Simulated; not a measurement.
# Ge3Ag4La4, r2SCAN: a self-consistent calculation at fixed positions

Program: an electronic-structure code (development build), plane waves with its own PAW datasets. The cell is a crystal's, with a point defect. It was generated, and needn't be a real material.

## Input

Lengths are in Å, energies in eV and positions fractional. Keys for the starting density, mixing and convergence are left out.

```yaml
crystal:
  lattice:
    - [6.947812, 3.984186, 0.00595]
    - [-2.3119, 3.977194, 0.137573]
    - [2.203952, 4.190051, 7.968003]
  atoms:
    - { symbol: Ge, position: [0.435537, 0.724757, 0.493513] }
    - { symbol: Ge, position: [0.948541, 0.277476, 0.418518] }
    - { symbol: Ge, position: [0.375574, 0.949766, 0.945921] }
    - { symbol: Ag, position: [0.197099, 0.525306, 0.010372] }
    - { symbol: Ag, position: [0.664587, 0.98113, 0.990724] }
    - { symbol: Ag, position: [0.077344, 0.757523, 0.486754] }
    - { symbol: Ag, position: [0.593295, 0.250137, 0.488494] }
    - { symbol: La, position: [0.338223, 0.293949, 0.248532] }
    - { symbol: La, position: [0.873602, 0.81651, 0.261204] }
    - { symbol: La, position: [0.08217, 0.079129, 0.740123] }
    - { symbol: La, position: [0.635952, 0.602939, 0.729609] }
kpoints:
  mp_grid: { grid: [3, 4, 3], shift: [0.0, 0.0, 0.5] }
magnetization:
  spin_polarized: false
scf:
  occupations: { method: fermi_dirac, width: 0.0227 }
  lower_state_search: "off"
hamiltonian:
  pseudopotentials: { kind: paw }
  xc: r2scan
basis:
  ecutwfc: 500
```

## Result

- Free energy: -68386.0618 eV per cell, -6216.9147 eV per atom (its zero depends on the PAW datasets)
- Energy extrapolated to zero smearing: -68386.0560 eV per cell
- Valence electrons: 162
- k-points at the start of the run: 19
- Spin: not polarised

Electrons near each atom are the smooth valence density's integral over a sphere (radii in Å: Ge 1.40, Ag 1.40, La 1.40). The spheres may overlap, only waves up to 11 Å⁻¹ are summed, and the values aren't ionic charges.

| Atom | Electrons |
|---|---|
| Ge 1 | 12.95 |
| Ge 2 | 13.23 |
| Ge 3 | 13.28 |
| Ag 4 | 18.36 |
| Ag 5 | 18.13 |
| Ag 6 | 18.25 |
| Ag 7 | 18.27 |
| La 8 | 8.22 |
| La 9 | 8.27 |
| La 10 | 8.07 |
| La 11 | 8.18 |

Long-wave Fourier components of the smooth valence density, as its integral over the cell times exp(-iG·r), in electrons:

| h k l | d, Å | Re | Im |
|---|---|---|---|
| 0 0 1 | 7.886 | -14.4 | -5.59 |
| 1 0 1 | 7.146 | -12.4 | -20.6 |
| 1 0 0 | 7.136 | -7.80 | -9.02 |
| 0 1 1 | 4.484 | 6.28 | 11.7 |
| 1 0 2 | 4.398 | -17.1 | -6.19 |
| 1 0 -1 | 4.391 | -10.5 | -1.16 |
| 0 1 0 | 4.341 | 9.27 | 8.41 |
| 2 0 1 | 4.005 | -28.7 | 0.60 |
| 1 -1 0 | 3.995 | -23.1 | 11.6 |
| 1 1 1 | 3.975 | -19.7 | 17.0 |
| 0 0 2 | 3.943 | 61.5 | 20.4 |
| 1 -1 -1 | 3.640 | -4.63 | 26.4 |
| 1 1 2 | 3.627 | 19.2 | 27.3 |
| 2 0 2 | 3.573 | -3.53 | -15.7 |

This state isn't known to be the ground state.
